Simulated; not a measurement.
# Hg6Si2F7, a composed functional: a self-consistent calculation at fixed positions

Program: an electronic-structure code (development build), plane waves with its own PAW datasets. The cell is a known structure type with other elements put in, then strained and with its atoms displaced. It was generated, and needn't be a real material.

## Input

Lengths are in Å, energies in eV and positions fractional. Keys for the starting density, mixing and convergence are left out.

```yaml
crystal:
  lattice:
    - [6.104632, 3.770322, -0.185336]
    - [6.184388, -3.892427, 0.049638]
    - [2.38308, 0.147277, -5.94496]
  atoms:
    - { symbol: Hg, position: [0.096198, 0.13208, 0.974003] }
    - { symbol: Hg, position: [0.91271, 0.862129, 0.034654] }
    - { symbol: Hg, position: [0.356716, 0.861803, 0.441681] }
    - { symbol: Hg, position: [0.122491, 0.636131, 0.588445] }
    - { symbol: Hg, position: [0.616098, 0.142748, 0.593057] }
    - { symbol: Hg, position: [0.888674, 0.348261, 0.444152] }
    - { symbol: Si, position: [0.668012, 0.651145, 0.884094] }
    - { symbol: Si, position: [0.359306, 0.351775, 0.104481] }
    - { symbol: F, position: [0.270566, 0.323247, 0.898586] }
    - { symbol: F, position: [0.665457, 0.716863, 0.105365] }
    - { symbol: F, position: [0.472806, 0.141811, 0.262421] }
    - { symbol: F, position: [0.867123, 0.500705, 0.720017] }
    - { symbol: F, position: [0.514766, 0.838797, 0.743056] }
    - { symbol: F, position: [0.144514, 0.488756, 0.278533] }
    - { symbol: F, position: [0.491693, 0.502923, 6.0e-06] }
kpoints:
  mp_grid: { grid: [3, 3, 3], shift: [0.0, 0.0, 0.5] }
magnetization:
  spin_polarized: false
scf:
  occupations: { method: methfessel_paxton, width: 0.0199 }
  lower_state_search: "off"
hamiltonian:
  pseudopotentials: { kind: paw }
  xc: { exchange: { rpbe: 0.69, rpw86: 0.31 }, correlation: pbe }
basis:
  ecutwfc: 420
```

## Result

- Free energy: -90052.3887 eV per cell, -6003.4926 eV per atom (its zero depends on the PAW datasets)
- Energy extrapolated to zero smearing: -90052.3888 eV per cell
- Valence electrons: 177
- k-points at the start of the run: 14
- Spin: not polarised

Electrons near each atom are the smooth valence density's integral over a sphere (radii in Å: Hg 1.40, Si 1.40, F 0.96). The spheres may overlap, only waves up to 11 Å⁻¹ are summed, and the values aren't ionic charges.

| Atom | Electrons |
|---|---|
| Hg 1 | 18.65 |
| Hg 2 | 18.60 |
| Hg 3 | 18.62 |
| Hg 4 | 18.66 |
| Hg 5 | 18.60 |
| Hg 6 | 18.65 |
| Si 7 | 6.84 |
| Si 8 | 6.80 |
| F 9 | 6.78 |
| F 10 | 6.81 |
| F 11 | 6.80 |
| F 12 | 6.85 |
| F 13 | 6.82 |
| F 14 | 6.82 |
| F 15 | 6.87 |

Long-wave Fourier components of the smooth valence density, as its integral over the cell times exp(-iG·r), in electrons:

| h k l | d, Å | Re | Im |
|---|---|---|---|
| 0 1 0 | 6.469 | 4.74 | -0.26 |
| 1 0 0 | 6.226 | 13.6 | -5.52 |
| 0 0 1 | 5.910 | -10.2 | 5.69 |
| 1 1 0 | 5.674 | -11.0 | -0.90 |
| 1 1 1 | 5.212 | -9.07 | 1.95 |
| 1 0 1 | 4.978 | 9.19 | 0.73 |
| 0 1 1 | 4.782 | 10.6 | -0.60 |
| 0 1 -1 | 4.039 | 11.0 | 4.23 |
| 1 -1 0 | 3.826 | -22.6 | 2.75 |
| 1 0 -1 | 3.821 | 15.0 | 0.95 |
| 1 2 1 | 3.512 | -12.7 | 1.41 |
| 2 1 1 | 3.503 | -2.63 | 3.94 |
| 1 1 -1 | 3.481 | 4.42 | 2.31 |
| 1 2 0 | 3.448 | -0.70 | -0.52 |

This state isn't known to be the ground state.
